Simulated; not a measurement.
# Si2S2Sm2, PBE: a self-consistent calculation at fixed positions

Program: an electronic-structure code (development build), plane waves with its own PAW datasets. The cell is a known structure type with other elements put in, then strained and with its atoms displaced. It was generated, and needn't be a real material.

## Input

Lengths are in Å, energies in eV and positions fractional. Keys for the starting density, mixing and convergence are left out.

```yaml
crystal:
  lattice:
    - [4.054088, 0.00239, -0.029492]
    - [0.00239, 3.992523, 0.105743]
    - [-0.052242, 0.187315, 7.05969]
  atoms:
    - { symbol: Si, position: [0.233416, 0.270482, 0.61812] }
    - { symbol: Si, position: [0.724398, 0.788704, 0.346745] }
    - { symbol: S, position: [0.707163, 0.279218, 0.024034] }
    - { symbol: S, position: [0.255792, 0.75973, 0.955181] }
    - { symbol: Sm, position: [0.229637, 0.232396, 0.243795] }
    - { symbol: Sm, position: [0.752917, 0.707845, 0.80081] }
kpoints:
  mp_grid: { grid: [5, 5, 3], shift: [0.0, 0.0, 0.5] }
magnetization:
  spin_polarized: false
scf:
  occupations: { method: fermi_dirac }
  lower_state_search: "off"
hamiltonian:
  pseudopotentials: { kind: paw }
  xc: pbe
basis:
  ecutwfc: 420
```

## Result

- Free energy: -19557.1231 eV per cell, -3259.5205 eV per atom (its zero depends on the PAW datasets)
- Energy extrapolated to zero smearing: -19556.5773 eV per cell
- Valence electrons: 52
- k-points at the start of the run: 38
- Spin: not polarised

Electrons near each atom are the smooth valence density's integral over a sphere (radii in Å: Si 1.40, S 1.32, Sm 1.40). The spheres may overlap, only waves up to 11 Å⁻¹ are summed, and the values aren't ionic charges.

| Atom | Electrons |
|---|---|
| Si 1 | 3.03 |
| Si 2 | 3.07 |
| S 3 | 5.73 |
| S 4 | 5.74 |
| Sm 5 | 14.05 |
| Sm 6 | 14.39 |

Long-wave Fourier components of the smooth valence density, as its integral over the cell times exp(-iG·r), in electrons:

| h k l | d, Å | Re | Im |
|---|---|---|---|
| 0 0 1 | 7.052 | 10.8 | -0.50 |
| 1 0 0 | 4.054 | 0.37 | -0.07 |
| 0 1 0 | 3.988 | -1.93 | -0.30 |
| 0 1 1 | 3.553 | -19.7 | -1.05 |
| 1 0 -1 | 3.537 | 14.9 | 3.74 |
| 0 0 2 | 3.526 | -12.4 | 6.07 |
| 1 0 1 | 3.492 | -16.5 | 2.37 |
| 0 1 -1 | 3.395 | 16.5 | 6.69 |
| 1 1 0 | 2.845 | -12.8 | -3.89 |
| 1 -1 0 | 2.841 | 13.0 | -2.77 |
| 0 1 2 | 2.714 | -7.96 | 0.25 |
| 1 0 -2 | 2.680 | 3.13 | 1.31 |
| 1 -1 -1 | 2.680 | -4.29 | -0.92 |
| 1 1 1 | 2.664 | 2.42 | 0.01 |

This state isn't known to be the ground state.
